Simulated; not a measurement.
# SrHGeGa, PBE: a self-consistent calculation at fixed positions

Program: an electronic-structure code (development build), plane waves with its own PAW datasets. The cell is strained, with displaced atoms. It was generated, and needn't be a real material.

## Input

Lengths are in Å, energies in eV and positions fractional. Keys for the starting density, mixing and convergence are left out.

```yaml
crystal:
  lattice:
    - [4.202143, 0.027655, 0.007753]
    - [-2.077121, 3.612917, -0.042814]
    - [0.009125, -0.052915, 4.99231]
  atoms:
    - { symbol: Sr, position: [0.997219, 0.984514, 0.016427] }
    - { symbol: H, position: [0.70972, 0.333931, 0.900431] }
    - { symbol: Ge, position: [0.317995, 0.677792, 0.427402] }
    - { symbol: Ga, position: [0.67787, 0.352431, 0.556625] }
kpoints:
  mp_grid: { grid: [5, 5, 4], shift: [0.5, 0.5, 0.5] }
magnetization:
  spin_polarized: false
scf:
  occupations: { method: fermi_dirac }
  lower_state_search: "off"
hamiltonian:
  pseudopotentials: { kind: paw }
  xc: pbe
basis:
  ecutwfc: 420
```

## Result

- Free energy: -11639.8983 eV per cell, -2909.9746 eV per atom (its zero depends on the PAW datasets)
- Energy extrapolated to zero smearing: -11639.8976 eV per cell
- Valence electrons: 38
- k-points at the start of the run: 50
- Spin: not polarised

Electrons near each atom are the smooth valence density's integral over a sphere (radii in Å: Sr 1.40, H 0.66, Ge 1.40, Ga 1.40). The spheres may overlap, only waves up to 11 Å⁻¹ are summed, and the values aren't ionic charges.

| Atom | Electrons |
|---|---|
| Sr 1 | 8.07 |
| H 2 | 0.68 |
| Ge 3 | 13.13 |
| Ga 4 | 12.28 |

Long-wave Fourier components of the smooth valence density, as its integral over the cell times exp(-iG·r), in electrons:

| h k l | d, Å | Re | Im |
|---|---|---|---|
| 0 0 1 | 4.991 | -13.4 | -1.67 |
| 1 0 0 | 3.657 | -3.42 | 0.03 |
| 0 1 0 | 3.626 | -5.54 | 1.57 |
| 1 -1 0 | 3.615 | -6.38 | -1.57 |
| 0 1 -1 | 2.964 | 6.31 | -0.37 |
| 1 0 -1 | 2.960 | 18.8 | 1.08 |
| 1 -1 1 | 2.947 | 19.7 | 0.62 |
| 1 0 1 | 2.939 | 4.50 | 0.73 |
| 1 -1 -1 | 2.909 | 6.95 | -0.41 |
| 0 1 1 | 2.904 | 19.5 | -1.72 |
| 0 0 2 | 2.496 | 15.1 | 1.31 |
| 1 1 0 | 2.107 | 17.7 | -1.00 |
| 2 -1 0 | 2.101 | 17.5 | 1.39 |
| 1 -2 0 | 2.083 | 17.3 | 2.38 |

This state isn't known to be the ground state.
